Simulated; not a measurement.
# Cd4As6I2, a composed functional: a self-consistent calculation at fixed positions

Program: an electronic-structure code (development build), plane waves with its own PAW datasets. The cell is a slab in vacuum. It was generated, and needn't be a real material.

## Input

Lengths are in Å, energies in eV and positions fractional. Keys for the starting density, mixing and convergence are left out.

```yaml
crystal:
  lattice:
    - [6.295892, 0.0, 0.0]
    - [0.293067, -10.95859, 0.0]
    - [0.0, 0.0, 16.178788]
  atoms:
    - { symbol: Cd, position: [0.222828, 0.404367, 0.213017] }
    - { symbol: Cd, position: [0.680324, 0.673305, 0.091478] }
    - { symbol: Cd, position: [0.908357, 0.252675, 0.019845] }
    - { symbol: Cd, position: [0.502479, 0.978311, 0.147928] }
    - { symbol: As, position: [0.111162, 0.918319, 0.087032] }
    - { symbol: As, position: [0.971407, 0.060148, 0.272062] }
    - { symbol: As, position: [0.000921, 0.736816, 0.148876] }
    - { symbol: As, position: [0.298305, 0.179921, 0.237357] }
    - { symbol: As, position: [0.267924, 0.601901, 0.104033] }
    - { symbol: As, position: [0.841081, 0.054604, 0.129058] }
    - { symbol: I, position: [0.745926, 0.415132, 0.222806] }
    - { symbol: I, position: [0.379784, 0.224103, 0.006609] }
kpoints:
  mp_grid: { grid: [3, 2, 1], shift: [0.0, 0.5, 0.0] }
magnetization:
  spin_polarized: false
scf:
  occupations: { method: methfessel_paxton, width: 0.1941 }
  lower_state_search: "off"
hamiltonian:
  pseudopotentials: { kind: paw }
  xc: { exchange: r2scan, correlation: pbesol }
basis:
  ecutwfc: 500
```

## Result

- Free energy: -77400.3876 eV per cell, -6450.0323 eV per atom (its zero depends on the PAW datasets)
- Energy extrapolated to zero smearing: -77400.3714 eV per cell
- Valence electrons: 204
- k-points at the start of the run: 3
- Spin: not polarised

Electrons near each atom are the smooth valence density's integral over a sphere (radii in Å: Cd 1.40, As 1.40, I 1.40). The spheres may overlap, only waves up to 11 Å⁻¹ are summed, and the values aren't ionic charges.

| Atom | Electrons |
|---|---|
| Cd 1 | 18.62 |
| Cd 2 | 18.73 |
| Cd 3 | 18.48 |
| Cd 4 | 18.76 |
| As 5 | 14.14 |
| As 6 | 13.79 |
| As 7 | 14.30 |
| As 8 | 13.94 |
| As 9 | 14.01 |
| As 10 | 14.32 |
| I 11 | 15.08 |
| I 12 | 15.05 |

Long-wave Fourier components of the smooth valence density, as its integral over the cell times exp(-iG·r), in electrons:

| h k l | d, Å | Re | Im |
|---|---|---|---|
| 0 0 1 | 16.179 | 114 | -134 |
| 0 1 0 | 10.959 | 15.6 | -28.0 |
| 0 1 1 | 9.073 | -2.70 | -14.1 |
| 0 1 -1 | 9.073 | 20.5 | 3.80 |
| 0 0 2 | 8.089 | -17.6 | -106 |
| 0 1 2 | 6.508 | 29.3 | 0.68 |
| 0 1 -2 | 6.508 | -22.1 | 16.0 |
| 1 0 0 | 6.294 | 20.0 | -8.26 |
| 1 0 1 | 5.865 | -1.52 | -15.2 |
| 1 0 -1 | 5.865 | 13.5 | 14.8 |
| 1 1 0 | 5.522 | -3.54 | 2.38 |
| 0 2 0 | 5.479 | -2.09 | -15.8 |
| 1 -1 0 | 5.396 | 19.2 | 4.27 |
| 0 0 3 | 5.393 | -32.7 | -18.8 |

This state isn't known to be the ground state.
